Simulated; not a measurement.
# Sr2Cl4, r2SCAN: a self-consistent calculation at fixed positions

Program: an electronic-structure code (development build), plane waves with its own PAW datasets. The cell is a known structure type with other elements put in, at an estimated volume. It was generated, and needn't be a real material.

## Input

Lengths are in Å, energies in eV and positions fractional. Keys for the starting density, mixing and convergence are left out.

```yaml
crystal:
  lattice:
    - [7.139637, 0.0, 0.0]
    - [0.0, 6.423624, 0.0]
    - [0.0, 0.0, 3.752596]
  atoms:
    - { symbol: Sr, position: [0.0, 0.0, 0.0] }
    - { symbol: Sr, position: [0.5, 0.5, 0.5] }
    - { symbol: Cl, position: [0.359, 0.27, 0.0] }
    - { symbol: Cl, position: [0.641, 0.73, 0.0] }
    - { symbol: Cl, position: [0.859, 0.23, 0.5] }
    - { symbol: Cl, position: [0.141, 0.77, 0.5] }
kpoints:
  mp_grid: { grid: [3, 3, 5], shift: [0.5, 0.5, 0.5] }
magnetization:
  spin_polarized: false
scf:
  occupations: { method: gaussian, width: 0.0177 }
  lower_state_search: "off"
hamiltonian:
  pseudopotentials: { kind: paw }
  xc: r2scan
basis:
  ecutwfc: 500
```

## Result

- Free energy: -11459.1681 eV per cell, -1909.8614 eV per atom (its zero depends on the PAW datasets)
- Energy extrapolated to zero smearing: -11459.1681 eV per cell
- Valence electrons: 48
- k-points at the start of the run: 12
- Spin: not polarised

Electrons near each atom are the smooth valence density's integral over a sphere (radii in Å: Sr 1.40, Cl 1.28). The spheres may overlap, only waves up to 11 Å⁻¹ are summed, and the values aren't ionic charges.

| Atom | Electrons |
|---|---|
| Sr 1 | 8.21 |
| Sr 2 | 8.21 |
| Cl 3 | 6.34 |
| Cl 4 | 6.34 |
| Cl 5 | 6.34 |
| Cl 6 | 6.34 |

Long-wave Fourier components of the smooth valence density, as its integral over the cell times exp(-iG·r), in electrons:

| h k l | d, Å | Re | Im |
|---|---|---|---|
| 1 1 0 | 4.775 | 15.5 | 0.00 |
| 1 -1 0 | 4.775 | 15.5 | 0.00 |
| 2 0 0 | 3.570 | 7.80 | 0.00 |
| 1 0 1 | 3.322 | 0.06 | 0.00 |
| 1 0 -1 | 3.322 | 0.06 | 0.00 |
| 0 1 1 | 3.240 | 8.03 | 0.00 |
| 0 1 -1 | 3.240 | 8.03 | 0.00 |
| 0 2 0 | 3.212 | -4.94 | 0.00 |
| 2 1 0 | 3.120 | 14.7 | 0.00 |
| 2 -1 0 | 3.120 | -14.7 | 0.00 |
| 1 1 1 | 2.951 | -10.6 | 0.00 |
| 1 1 -1 | 2.951 | -10.6 | 0.00 |
| 1 -1 1 | 2.951 | 10.6 | 0.00 |
| 1 -1 -1 | 2.951 | 10.6 | 0.00 |

This state isn't known to be the ground state.
